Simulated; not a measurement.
# S8Mo6, PBE: a self-consistent calculation at fixed positions

Program: an electronic-structure code (development build), plane waves with its own PAW datasets. The cell is a crystal's, with a point defect. It was generated, and needn't be a real material.

## Input

Lengths are in Å, energies in eV and positions fractional. Keys for the starting density, mixing and convergence are left out.

```yaml
crystal:
  lattice:
    - [6.637837, 0.008954, 0.030653]
    - [0.08147, 6.500389, 0.024896]
    - [0.103263, 0.094907, 6.647242]
  atoms:
    - { symbol: S, position: [0.223323, 0.2566, 0.253997] }
    - { symbol: S, position: [0.764154, 0.752816, 0.757395] }
    - { symbol: S, position: [0.369895, 0.120279, 0.757779] }
    - { symbol: S, position: [0.735956, 0.370842, 0.121995] }
    - { symbol: S, position: [0.124011, 0.753577, 0.385619] }
    - { symbol: S, position: [0.638995, 0.877904, 0.27403] }
    - { symbol: S, position: [0.242398, 0.615418, 0.853682] }
    - { symbol: S, position: [0.879444, 0.238259, 0.597975] }
    - { symbol: Mo, position: [0.227096, 0.428642, 0.554427] }
    - { symbol: Mo, position: [0.549002, 0.226997, 0.407823] }
    - { symbol: Mo, position: [0.439552, 0.568355, 0.215394] }
    - { symbol: Mo, position: [0.787532, 0.614679, 0.432795] }
    - { symbol: Mo, position: [0.436035, 0.765472, 0.594677] }
    - { symbol: Mo, position: [0.58109, 0.438517, 0.788699] }
kpoints:
  mp_grid: { grid: [3, 3, 3], shift: [0.0, 0.5, 0.0] }
magnetization:
  spin_polarized: false
scf:
  occupations: { method: fermi_dirac }
  lower_state_search: "off"
hamiltonian:
  pseudopotentials: { kind: paw }
  xc: pbe
basis:
  ecutwfc: 420
```

## Result

- Free energy: -36960.5836 eV per cell, -2640.0417 eV per atom (its zero depends on the PAW datasets)
- Energy extrapolated to zero smearing: -36960.4007 eV per cell
- Valence electrons: 132
- k-points at the start of the run: 14
- Spin: not polarised

Electrons near each atom are the smooth valence density's integral over a sphere (radii in Å: S 1.32, Mo 1.40). The spheres may overlap, only waves up to 11 Å⁻¹ are summed, and the values aren't ionic charges.

| Atom | Electrons |
|---|---|
| S 1 | 5.47 |
| S 2 | 5.47 |
| S 3 | 5.32 |
| S 4 | 5.47 |
| S 5 | 5.44 |
| S 6 | 5.60 |
| S 7 | 5.51 |
| S 8 | 5.26 |
| Mo 9 | 12.98 |
| Mo 10 | 12.78 |
| Mo 11 | 12.78 |
| Mo 12 | 12.90 |
| Mo 13 | 12.93 |
| Mo 14 | 12.73 |

Long-wave Fourier components of the smooth valence density, as the integral over the cell of the density times exp(-iG·r), in electrons:

| h k l | d, Å | Re | Im |
|---|---|---|---|
| 0 0 1 | 6.646 | -38.9 | -0.64 |
| 1 0 0 | 6.636 | -38.5 | 0.25 |
| 0 1 0 | 6.499 | -38.9 | 3.00 |
| 1 0 1 | 4.744 | 7.56 | 1.54 |
| 0 1 1 | 4.689 | 4.35 | -2.97 |
| 1 1 0 | 4.675 | 6.90 | 2.07 |
| 1 0 -1 | 4.650 | 0.61 | 1.78 |
| 1 -1 0 | 4.612 | 9.99 | 0.57 |
| 0 1 -1 | 4.606 | 6.21 | -2.25 |
| 1 1 1 | 3.873 | 17.2 | -1.38 |
| 1 -1 1 | 3.791 | 2.52 | -4.41 |
| 1 -1 -1 | 3.787 | 4.68 | -0.42 |
| 1 1 -1 | 3.776 | 6.92 | -4.62 |
| 0 0 2 | 3.323 | -7.65 | 2.98 |

This state isn't known to be the ground state.
